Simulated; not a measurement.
# Rh2Pd4, LDA: a self-consistent calculation at fixed positions

Program: an electronic-structure code (development build), plane waves with its own PAW datasets. The cell is a known structure type with other elements put in, at an estimated volume. It was generated, and needn't be a real material.

## Input

Lengths are in Å, energies in eV and positions fractional. Keys for the starting density, mixing and convergence are left out.

```yaml
crystal:
  lattice:
    - [5.08462322, 0.0, 0.0]
    - [0.0, 5.08462322, 0.0]
    - [0.0, 0.0, 3.56491368]
  atoms:
    - { symbol: Rh, position: [0.0, 0.0, 0.0], spin: 1, spin_axis: [0.2666, 0.67273, 0.69019] }
    - { symbol: Rh, position: [0.5, 0.5, 0.5], spin: 1, spin_axis: [-0.99814, -0.02521, -0.05554] }
    - { symbol: Pd, position: [0.3077, 0.3077, 0.0], spin: 1, spin_axis: [0.40007, -0.84265, -0.36039] }
    - { symbol: Pd, position: [0.1923, 0.8077, 0.5], spin: 1, spin_axis: [0.21397, 0.81215, 0.5428] }
    - { symbol: Pd, position: [0.6923, 0.6923, 0.0], spin: 1, spin_axis: [-0.14728, -0.94469, -0.29302] }
    - { symbol: Pd, position: [0.8077, 0.1923, 0.5], spin: 1, spin_axis: [-0.99225, -0.03888, -0.11803] }
kpoints:
  mp_grid: { grid: [4, 4, 5], shift: [0.5, 0.5, 0.5] }
magnetization:
  noncollinear: true
  spin_orbit: false
scf:
  occupations: { method: fermi_dirac }
hamiltonian:
  pseudopotentials: { kind: paw }
  xc: lda
basis:
  ecutwfc: 420
```

## Result

- Free energy: -39924.8207 eV per cell, -6654.1368 eV per atom (its zero depends on the PAW datasets)
- Energy extrapolated to zero smearing: -39924.6804 eV per cell
- Valence electrons: 106
- k-points at the start of the run: 48
- Spin: spinor wavefunctions, with every site's spin moment under 0.01 μB

Electrons near each atom are the smooth valence density's integral over a sphere (radii in Å: Rh 1.40, Pd 1.40). The spheres may overlap, only waves up to 11 Å⁻¹ are summed, and the values aren't ionic charges.

| Atom | Electrons |
|---|---|
| Rh 1 | 17.59 |
| Rh 2 | 17.59 |
| Pd 3 | 17.90 |
| Pd 4 | 17.90 |
| Pd 5 | 17.90 |
| Pd 6 | 17.90 |

Long-wave Fourier components of the smooth valence density, as its integral over the cell times exp(-iG·r), in electrons:

| h k l | d, Å | Re | Im |
|---|---|---|---|
| 1 1 0 | 3.595 | 30.8 | 0.00 |
| 1 -1 0 | 3.595 | 30.8 | 0.00 |
| 0 1 1 | 2.919 | 4.72 | 0.00 |
| 0 1 -1 | 2.919 | 4.72 | 0.00 |
| 1 0 1 | 2.919 | 4.72 | 0.00 |
| 1 0 -1 | 2.919 | 4.72 | 0.00 |
| 0 2 0 | 2.542 | -11.6 | 0.00 |
| 2 0 0 | 2.542 | -11.6 | 0.00 |
| 1 1 1 | 2.531 | -34.7 | 0.00 |
| 1 1 -1 | 2.531 | -34.7 | 0.00 |
| 1 -1 1 | 2.531 | 34.7 | 0.00 |
| 1 -1 -1 | 2.531 | 34.7 | 0.00 |
| 1 2 0 | 2.274 | 21.9 | 0.00 |
| 1 -2 0 | 2.274 | -21.9 | 0.00 |

This state isn't known to be the ground state.
